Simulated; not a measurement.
# Cu3SbS4, a composed functional: a self-consistent calculation at fixed positions

Program: an electronic-structure code (development build), plane waves with its own PAW datasets. The cell is strained, with displaced atoms. It was generated, and needn't be a real material.

## Input

Lengths are in Å, energies in eV and positions fractional. Keys for the starting density, mixing and convergence are left out.

```yaml
crystal:
  lattice:
    - [-0.00849, 5.348528, 0.001918]
    - [5.360296, -0.00849, 0.002116]
    - [2.67379, 2.668104, -5.319479]
  atoms:
    - { symbol: Cu, position: [0.454765, 0.54234, 0.993432] }
    - { symbol: Cu, position: [0.745593, 0.235799, 0.5232] }
    - { symbol: Cu, position: [0.300272, 0.761417, 0.494931] }
    - { symbol: Sb, position: [0.004933, 0.987367, 0.011362] }
    - { symbol: S, position: [0.377935, 0.390839, 0.734924] }
    - { symbol: S, position: [0.570115, 0.142783, 0.273587] }
    - { symbol: S, position: [0.861906, 0.891989, 0.729279] }
    - { symbol: S, position: [0.157763, 0.570667, 0.263527] }
kpoints:
  mp_grid: { grid: [4, 4, 4], shift: [0.0, 0.5, 0.0] }
magnetization:
  spin_polarized: false
scf:
  occupations: { method: gaussian, width: 0.0362 }
  lower_state_search: "off"
hamiltonian:
  pseudopotentials: { kind: paw }
  xc: { exchange: pbe, correlation: pbe }
basis:
  ecutwfc: 420
```

## Result

- Free energy: -29968.6382 eV per cell, -3746.0798 eV per atom (its zero depends on the PAW datasets)
- Energy extrapolated to zero smearing: -29968.6362 eV per cell
- Valence electrons: 96
- k-points at the start of the run: 32
- Spin: not polarised

Electrons near each atom are the smooth valence density's integral over a sphere (radii in Å: Cu 1.40, Sb 1.40, S 1.32). The spheres may overlap, only waves up to 11 Å⁻¹ are summed, and the values aren't ionic charges.

| Atom | Electrons |
|---|---|
| Cu 1 | 19.19 |
| Cu 2 | 18.98 |
| Cu 3 | 18.99 |
| Sb 4 | 13.09 |
| S 5 | 5.58 |
| S 6 | 5.49 |
| S 7 | 5.55 |
| S 8 | 5.78 |

Long-wave Fourier components of the smooth valence density, as its integral over the cell times exp(-iG·r), in electrons:

| h k l | d, Å | Re | Im |
|---|---|---|---|
| 0 0 1 | 5.322 | -7.04 | 1.78 |
| 0 1 0 | 4.789 | -3.13 | 3.84 |
| 0 1 1 | 4.786 | -6.19 | 5.33 |
| 1 0 0 | 4.780 | -12.2 | -5.72 |
| 1 0 1 | 4.778 | -3.44 | -6.06 |
| 1 -1 0 | 3.792 | -6.77 | 13.3 |
| 1 1 1 | 3.780 | -4.67 | 6.91 |
| 1 -1 1 | 3.088 | 49.3 | 10.6 |
| 1 -1 -1 | 3.088 | 51.2 | -6.14 |
| 1 1 0 | 3.083 | 51.3 | 7.71 |
| 1 1 2 | 3.080 | 52.5 | -17.5 |
| 0 1 -1 | 2.959 | -9.45 | 4.77 |
| 1 0 -1 | 2.957 | 3.44 | -4.58 |
| 0 1 2 | 2.957 | -7.11 | 3.21 |

This state isn't known to be the ground state.
